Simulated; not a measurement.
# Hf2Ir2, PBE +U with spin-orbit coupling: a self-consistent calculation at fixed positions

Program: an electronic-structure code (development build), plane waves with its own PAW datasets. The cell is a known structure type with other elements put in, at an estimated volume. It was generated, and needn't be a real material.

## Input

Lengths are in Å, energies in eV and positions fractional. Keys for the starting density, mixing and convergence are left out.

```yaml
crystal:
  lattice:
    - [0.0, 2.588816, 2.588816]
    - [5.177632, 0.0, 5.177632]
    - [2.588816, 2.588816, 0.0]
  atoms:
    - { symbol: Hf, position: [0.0, 0.0, 0.0] }
    - { symbol: Hf, position: [0.0, 0.5, 0.0] }
    - { symbol: Ir, position: [0.5, 0.25, 0.5], spin: 1, spin_axis: [0.70711, 0.70711, 0.0] }
    - { symbol: Ir, position: [0.5, 0.75, 0.5], spin: 1, spin_axis: [0.70711, 0.70711, 0.0] }
kpoints:
  mp_grid: { grid: [6, 3, 6], shift: [0.0, 0.5, 0.0] }
magnetization:
  noncollinear: true
  spin_orbit: true
scf:
  occupations: { method: fermi_dirac }
hamiltonian:
  pseudopotentials: { kind: paw_fr }
  xc: pbe
  hubbard:
    projectors: all-electron-ortho-atomic
    sites: [{ species: Ir, l: d, u_eff: 1.71 }]
basis:
  ecutwfc: 420
```

## Result

- Free energy: -55413.0006 eV per cell, -13853.2501 eV per atom (its zero depends on the PAW datasets)
- Energy extrapolated to zero smearing: -55412.9764 eV per cell
- Valence electrons: 86
- k-points at the start of the run: 34
- Spin: spinor wavefunctions, with every site's spin moment under 0.01 μB

Electrons near each atom are the smooth valence density's integral over a sphere (radii in Å: Hf 1.40, Ir 1.40). The spheres may overlap, only waves up to 11 Å⁻¹ are summed, and the values aren't ionic charges.

| Atom | Electrons |
|---|---|
| Hf 1 | 24.39 |
| Hf 2 | 24.39 |
| Ir 3 | 16.50 |
| Ir 4 | 16.50 |

Eigenvalues of the Hubbard occupation matrices (spin and orbital together):

- Ir 3 5d: 0.78 0.78 0.79 0.79 0.80 0.80 0.86 0.86 0.86 0.86
- Ir 4 5d: 0.78 0.78 0.79 0.79 0.80 0.80 0.86 0.86 0.86 0.86

Long-wave Fourier components of the smooth valence density, as its integral over the cell times exp(-iG·r), in electrons:

| h k l | d, Å | Re | Im |
|---|---|---|---|
| 0 0 1 | 2.989 | 14.7 | 0.00 |
| 0 2 0 | 2.989 | 14.7 | 0.00 |
| 1 0 0 | 2.989 | 14.7 | 0.00 |
| 1 2 1 | 2.989 | 14.7 | 0.00 |
| 0 2 1 | 2.589 | 48.1 | 0.00 |
| 1 0 1 | 2.589 | 48.1 | 0.00 |
| 1 2 0 | 2.589 | 48.1 | 0.00 |
| 0 2 -1 | 1.831 | 31.2 | 0.00 |
| 1 0 -1 | 1.831 | 31.2 | 0.00 |
| 1 2 2 | 1.831 | 31.2 | 0.00 |
| 1 -2 0 | 1.831 | 31.2 | 0.00 |
| 1 4 1 | 1.831 | 31.2 | 0.00 |
| 2 2 1 | 1.831 | 31.2 | 0.00 |
| 0 2 2 | 1.561 | 10.5 | 0.00 |

This state isn't known to be the ground state.
